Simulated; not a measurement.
# Sr4O4AlCo3N, r2SCAN: a self-consistent calculation at fixed positions

Program: an electronic-structure code (development build), plane waves with its own PAW datasets. The cell is a stack of two films. It was generated, and needn't be a real material.

## Input

Lengths are in Å, energies in eV and positions fractional. Keys for the starting density, mixing and convergence are left out.

```yaml
crystal:
  lattice:
    - [3.73568, 0.076355, 0.043765]
    - [0.076355, 3.759407, 0.072092]
    - [0.179607, 0.295858, 15.857803]
  atoms:
    - { symbol: Sr, position: [0.804643, 0.358057, 0.094185] }
    - { symbol: Sr, position: [0.385966, 0.906742, 0.264135] }
    - { symbol: Sr, position: [0.876156, 0.392636, 0.4507] }
    - { symbol: Sr, position: [0.353045, 0.867002, 0.628303] }
    - { symbol: O, position: [0.257476, 0.837401, 0.071276] }
    - { symbol: O, position: [0.864852, 0.366191, 0.274372] }
    - { symbol: O, position: [0.369292, 0.912463, 0.449026] }
    - { symbol: O, position: [0.848089, 0.348809, 0.628187] }
    - { symbol: Al, position: [0.091539, 0.038853, 0.797899] }
    - { symbol: Co, position: [0.615078, 0.003954, 0.910362] }
    - { symbol: Co, position: [0.594908, 0.510388, 0.785791] }
    - { symbol: Co, position: [0.075754, 0.469616, 0.896368] }
    - { symbol: "N", position: [0.614499, 0.501666, 0.908716] }
kpoints:
  mp_grid: { grid: [5, 5, 2], shift: [0.5, 0.5, 0.5] }
magnetization:
  spin_polarized: false
scf:
  occupations: { method: fermi_dirac, width: 0.0341 }
  lower_state_search: "off"
hamiltonian:
  pseudopotentials: { kind: paw }
  xc: r2scan
basis:
  ecutwfc: 500
```

## Result

- Free energy: -32822.4459 eV per cell, -2524.8035 eV per atom (its zero depends on the PAW datasets)
- Energy extrapolated to zero smearing: -32822.4339 eV per cell
- Valence electrons: 123
- k-points at the start of the run: 25
- Spin: not polarised

Electrons near each atom are the smooth valence density's integral over a sphere (radii in Å: Sr 1.40, O 0.95, Al 1.40, Co 1.39, N 1.02). The spheres may overlap, only waves up to 11 Å⁻¹ are summed, and the values aren't ionic charges.

| Atom | Electrons |
|---|---|
| Sr 1 | 8.04 |
| Sr 2 | 8.02 |
| Sr 3 | 8.04 |
| Sr 4 | 8.08 |
| O 5 | 5.54 |
| O 6 | 5.60 |
| O 7 | 5.59 |
| O 8 | 5.56 |
| Al 9 | 2.30 |
| Co 10 | 17.17 |
| Co 11 | 16.77 |
| Co 12 | 17.50 |
| N 13 | 5.12 |

Long-wave Fourier components of the smooth valence density, as its integral over the cell times exp(-iG·r), in electrons:

| h k l | d, Å | Re | Im |
|---|---|---|---|
| 0 0 1 | 15.846 | 22.3 | 23.9 |
| 0 0 2 | 7.923 | 0.68 | 27.7 |
| 0 0 3 | 5.282 | -12.8 | 18.0 |
| 0 0 4 | 3.962 | -17.8 | 6.01 |
| 0 1 0 | 3.755 | -15.2 | -3.85 |
| 1 0 0 | 3.733 | -10.7 | 12.7 |
| 0 1 1 | 3.685 | -6.50 | -16.1 |
| 1 0 1 | 3.651 | -10.8 | -4.61 |
| 0 1 -1 | 3.624 | -5.59 | 14.4 |
| 1 0 -1 | 3.616 | 5.65 | 16.3 |
| 0 1 2 | 3.443 | 14.2 | -9.37 |
| 1 0 2 | 3.406 | 1.63 | -9.52 |
| 1 0 -2 | 3.349 | 16.0 | 0.68 |
| 0 1 -2 | 3.346 | 8.49 | 8.54 |

This state isn't known to be the ground state.
